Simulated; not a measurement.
# PPt3N, r2SCAN: a self-consistent calculation at fixed positions

Program: an electronic-structure code (development build), plane waves with its own PAW datasets. The cell is a known structure type with other elements put in, then strained and with its atoms displaced. It was generated, and needn't be a real material.

## Input

Lengths are in Å, energies in eV and positions fractional. Keys for the starting density, mixing and convergence are left out.

```yaml
crystal:
  lattice:
    - [3.959743, -0.086232, 0.060573]
    - [-0.086232, 4.341811, 0.080086]
    - [0.060573, 0.080086, 4.195006]
  atoms:
    - { symbol: P, position: [0.020058, 0.997185, 0.973325] }
    - { symbol: Pt, position: [0.036975, 0.493987, 0.478285] }
    - { symbol: Pt, position: [0.491032, 0.997548, 0.459838] }
    - { symbol: Pt, position: [0.439565, 0.48841, 0.975915] }
    - { symbol: "N", position: [0.507599, 0.47722, 0.505018] }
kpoints:
  mp_grid: { grid: [5, 4, 4], shift: [0.0, 0.5, 0.0] }
magnetization:
  spin_polarized: false
scf:
  occupations: { method: methfessel_paxton, width: 0.0376 }
  lower_state_search: "off"
hamiltonian:
  pseudopotentials: { kind: paw }
  xc: r2scan
basis:
  ecutwfc: 500
```

## Result

- Free energy: -38750.0333 eV per cell, -7750.0067 eV per atom (its zero depends on the PAW datasets)
- Energy extrapolated to zero smearing: -38750.0334 eV per cell
- Valence electrons: 64
- k-points at the start of the run: 40
- Spin: not polarised

Electrons near each atom are the smooth valence density's integral over a sphere (radii in Å: P 1.39, Pt 1.40, N 1.02). The spheres may overlap, only waves up to 11 Å⁻¹ are summed, and the values aren't ionic charges.

| Atom | Electrons |
|---|---|
| P 1 | 4.15 |
| Pt 2 | 17.43 |
| Pt 3 | 17.02 |
| Pt 4 | 17.20 |
| N 5 | 5.21 |

Long-wave Fourier components of the smooth valence density, as its integral over the cell times exp(-iG·r), in electrons:

| h k l | d, Å | Re | Im |
|---|---|---|---|
| 0 1 0 | 4.337 | -14.8 | -1.85 |
| 0 0 1 | 4.191 | -14.4 | -2.62 |
| 1 0 0 | 3.956 | -13.8 | -8.92 |
| 0 1 1 | 3.073 | -5.64 | -2.82 |
| 1 -1 0 | 2.986 | -6.16 | 4.86 |
| 0 1 -1 | 2.957 | -5.74 | 2.65 |
| 1 0 1 | 2.922 | -4.88 | -1.36 |
| 1 1 0 | 2.863 | -6.69 | 6.00 |
| 1 0 -1 | 2.833 | -5.10 | -1.08 |
| 1 -1 -1 | 2.436 | 23.1 | -3.71 |
| 1 -1 1 | 2.429 | 22.7 | 5.85 |
| 1 1 1 | 2.418 | 21.9 | 7.05 |
| 1 1 -1 | 2.313 | 21.4 | -2.18 |
| 0 2 0 | 2.168 | 24.7 | 2.51 |

This state isn't known to be the ground state.
